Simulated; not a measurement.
# Cs2S4Ag6, a composed functional: a self-consistent calculation at fixed positions

Program: an electronic-structure code (development build), plane waves with its own PAW datasets. The cell is a known structure type with other elements put in, at an estimated volume, with no exact symmetry. It was generated, and needn't be a real material.

## Input

Lengths are in Å, energies in eV and positions fractional. Keys for the starting density, mixing and convergence are left out.

```yaml
crystal:
  lattice:
    - [0.02196744, 4.35393682, 0.01413155]
    - [8.14651227, -2.13588956, -0.06035385]
    - [3.59360256, -0.0091876, -8.19754984]
  atoms:
    - { symbol: Cs, position: [0.135806, 0.272901, 0.958585] }
    - { symbol: Cs, position: [0.864036, 0.724906, 0.040417] }
    - { symbol: S, position: [0.196676, 0.382245, 0.319634] }
    - { symbol: S, position: [0.803633, 0.611761, 0.683698] }
    - { symbol: Ag, position: [0.594441, 0.192446, 0.351383] }
    - { symbol: Ag, position: [0.417142, 0.812457, 0.644161] }
    - { symbol: Ag, position: [0.674722, 0.375729, 0.572686] }
    - { symbol: Ag, position: [0.31075, 0.61755, 0.427792] }
    - { symbol: Ag, position: [0.067629, 0.115298, 0.601989] }
    - { symbol: Ag, position: [0.950098, 0.886469, 0.397151] }
    - { symbol: S, position: [0.516101, 0.039483, 0.763911] }
    - { symbol: S, position: [0.477193, 0.959272, 0.233829] }
kpoints:
  mp_grid: { grid: [4, 3, 3], shift: [0.5, 0.0, 0.0] }
magnetization:
  spin_polarized: false
scf:
  occupations: { method: fermi_dirac, width: 0.0206 }
  lower_state_search: "off"
hamiltonian:
  pseudopotentials: { kind: paw }
  xc: { exchange: { pbe: 0.31, slater: 0.69 }, correlation: lda }
basis:
  ecutwfc: 420
```

## Result

- Free energy: -59789.8120 eV per cell, -4982.4843 eV per atom (its zero depends on the PAW datasets)
- Energy extrapolated to zero smearing: -59789.8120 eV per cell
- Valence electrons: 156
- k-points at the start of the run: 18
- Spin: not polarised

Electrons near each atom are the smooth valence density's integral over a sphere (radii in Å: Cs 1.40, S 1.32, Ag 1.40). The spheres may overlap, only waves up to 11 Å⁻¹ are summed, and the values aren't ionic charges.

| Atom | Electrons |
|---|---|
| Cs 1 | 6.69 |
| Cs 2 | 6.69 |
| S 3 | 5.28 |
| S 4 | 5.25 |
| Ag 5 | 18.06 |
| Ag 6 | 18.06 |
| Ag 7 | 18.07 |
| Ag 8 | 18.06 |
| Ag 9 | 18.11 |
| Ag 10 | 18.08 |
| S 11 | 5.33 |
| S 12 | 5.30 |

Long-wave Fourier components of the smooth valence density, as the integral over the cell of the density times exp(-iG·r), in electrons:

| h k l | d, Å | Re | Im |
|---|---|---|---|
| 0 0 1 | 8.174 | -71.2 | -0.23 |
| 0 1 0 | 7.449 | 14.1 | -1.01 |
| 0 1 1 | 7.142 | -5.47 | 0.74 |
| 0 1 -1 | 4.644 | -1.88 | 0.25 |
| 0 1 2 | 4.423 | -14.5 | -0.35 |
| 1 0 0 | 4.192 | -8.93 | -1.38 |
| 1 -1 0 | 4.166 | -4.42 | -1.40 |
| 0 0 2 | 4.087 | 14.2 | -0.19 |
| 0 2 1 | 4.073 | -1.52 | -0.58 |
| 1 -1 -1 | 3.906 | 6.84 | -0.25 |
| 1 0 1 | 3.906 | 9.54 | 0.24 |
| 0 2 0 | 3.725 | -16.6 | 0.64 |
| 1 0 -1 | 3.576 | 5.96 | 2.52 |
| 0 2 2 | 3.571 | 2.67 | 0.62 |

This state isn't known to be the ground state.
